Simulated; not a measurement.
# BeNi, r2SCAN: a self-consistent calculation at fixed positions

Program: an electronic-structure code (development build), plane waves with its own PAW datasets. The cell is a known structure type with other elements put in, at an estimated volume. It was generated, and needn't be a real material.

## Input

Lengths are in Å, energies in eV and positions fractional. Keys for the starting density, mixing and convergence are left out.

```yaml
crystal:
  lattice:
    - [0.0, 2.418725, 2.418725]
    - [2.418725, 0.0, 2.418725]
    - [2.418725, 2.418725, 0.0]
  atoms:
    - { symbol: Be, position: [0.25, 0.25, 0.25] }
    - { symbol: Ni, position: [0.0, 0.0, 0.0] }
kpoints:
  mp_grid: { grid: [6, 6, 6], shift: [0.0, 0.0, 0.0] }
magnetization:
  spin_polarized: false
scf:
  occupations: { method: fermi_dirac }
  lower_state_search: "off"
hamiltonian:
  pseudopotentials: { kind: paw }
  xc: r2scan
basis:
  ecutwfc: 500
```

## Result

- Free energy: -5936.6377 eV per cell, -2968.3188 eV per atom (its zero depends on the PAW datasets)
- Energy extrapolated to zero smearing: -5936.6259 eV per cell
- Valence electrons: 20
- k-points at the start of the run: 16
- Spin: not polarised

Electrons near each atom are the smooth valence density's integral over a sphere (radii in Å: Be 1.31, Ni 1.38). The spheres may overlap, only waves up to 11 Å⁻¹ are summed, and the values aren't ionic charges.

| Atom | Electrons |
|---|---|
| Be 1 | 2.19 |
| Ni 2 | 17.54 |

Long-wave Fourier components of the smooth valence density, as its integral over the cell times exp(-iG·r), in electrons:

| h k l | d, Å | Re | Im |
|---|---|---|---|
| 0 0 1 | 2.793 | 13.1 | -0.44 |
| 0 1 0 | 2.793 | 13.1 | -0.44 |
| 1 0 0 | 2.793 | 13.1 | -0.44 |
| 1 1 1 | 2.793 | 13.1 | 0.44 |
| 0 1 1 | 2.419 | 11.9 | 0.00 |
| 1 0 1 | 2.419 | 11.9 | 0.00 |
| 1 1 0 | 2.419 | 11.9 | 0.00 |
| 0 1 -1 | 1.710 | 9.10 | 0.00 |
| 1 0 -1 | 1.710 | 9.10 | 0.00 |
| 1 1 2 | 1.710 | 9.10 | 0.00 |
| 1 2 1 | 1.710 | 9.10 | 0.00 |
| 1 -1 0 | 1.710 | 9.10 | 0.00 |
| 2 1 1 | 1.710 | 9.10 | 0.00 |
| 0 1 2 | 1.458 | 7.58 | -0.11 |

This state isn't known to be the ground state.
